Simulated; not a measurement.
# Be2K2F8Pb, a composed functional: a self-consistent calculation at fixed positions

Program: an electronic-structure code (development build), plane waves with its own PAW datasets. The cell is a known structure type with other elements put in, at an estimated volume, with no exact symmetry. It was generated, and needn't be a real material.

## Input

Lengths are in Å, energies in eV and positions fractional. Keys for the starting density, mixing and convergence are left out.

```yaml
crystal:
  lattice:
    - [5.46317299, -0.00406049, -0.01303852]
    - [-2.73510314, 4.70012935, 0.00847295]
    - [-2.74909215, 1.57088594, 6.72617133]
  atoms:
    - { symbol: Be, position: [0.401442, 0.581099, 0.21937] }
    - { symbol: Be, position: [0.596422, 0.390067, 0.779962] }
    - { symbol: K, position: [0.210198, 0.802022, 0.607573] }
    - { symbol: K, position: [0.803262, 0.218462, 0.372097] }
    - { symbol: F, position: [0.334021, 0.666778, 0.994943] }
    - { symbol: F, position: [0.678447, 0.327451, 0.024579] }
    - { symbol: Pb, position: [0.005164, 4.3e-05, 0.010885] }
    - { symbol: F, position: [0.255275, 0.726961, 0.29086] }
    - { symbol: F, position: [0.297258, 0.250262, 0.294378] }
    - { symbol: F, position: [0.732922, 0.733514, 0.281544] }
    - { symbol: F, position: [0.750112, 0.302745, 0.704393] }
    - { symbol: F, position: [0.25659, 0.271358, 0.694047] }
    - { symbol: F, position: [0.719001, 0.726572, 0.713442] }
kpoints:
  mp_grid: { grid: [4, 4, 3], shift: [0.5, 0.5, 0.0] }
magnetization:
  spin_polarized: false
scf:
  occupations: { method: gaussian, width: 0.2502 }
  lower_state_search: "off"
hamiltonian:
  pseudopotentials: { kind: paw }
  xc:
    exchange: { pbe: { weight: 1.0, kappa: 0.771, mu: 0.1072 } }
    correlation: lda
basis:
  ecutwfc: 420
```

## Result

- Free energy: -21516.1085 eV per cell, -1655.0853 eV per atom (its zero depends on the PAW datasets)
- Energy extrapolated to zero smearing: -21516.1085 eV per cell
- Valence electrons: 92
- k-points at the start of the run: 24
- Spin: not polarised

Electrons near each atom are the smooth valence density's integral over a sphere (radii in Å: Be 1.31, K 1.40, F 0.96, Pb 1.40). The spheres may overlap, only waves up to 11 Å⁻¹ are summed, and the values aren't ionic charges.

| Atom | Electrons |
|---|---|
| Be 1 | 5.81 |
| Be 2 | 5.73 |
| K 3 | 7.87 |
| K 4 | 7.90 |
| F 5 | 6.77 |
| F 6 | 6.74 |
| Pb 7 | 11.69 |
| F 8 | 6.74 |
| F 9 | 6.78 |
| F 10 | 6.78 |
| F 11 | 6.79 |
| F 12 | 6.76 |
| F 13 | 6.77 |

Long-wave Fourier components of the smooth valence density, as its integral over the cell times exp(-iG·r), in electrons:

| h k l | d, Å | Re | Im |
|---|---|---|---|
| 0 0 1 | 6.719 | 3.69 | -2.54 |
| 1 -1 -1 | 4.606 | 2.36 | 0.48 |
| 1 0 0 | 4.592 | 2.07 | -0.10 |
| 0 1 0 | 4.575 | 0.26 | -0.24 |
| 1 0 -1 | 4.280 | 5.39 | 1.15 |
| 1 -1 0 | 4.271 | 5.19 | -2.06 |
| 0 1 1 | 4.260 | 5.42 | -1.10 |
| 1 -1 -2 | 3.455 | -2.01 | 2.59 |
| 1 0 1 | 3.438 | -2.31 | 1.80 |
| 0 1 -1 | 3.435 | -1.59 | 2.69 |
| 0 0 2 | 3.360 | -10.6 | -3.76 |
| 1 0 -2 | 3.071 | 9.53 | -2.12 |
| 0 1 2 | 3.061 | 9.71 | 0.17 |
| 1 -1 1 | 3.060 | 9.25 | 1.68 |

This state isn't known to be the ground state.
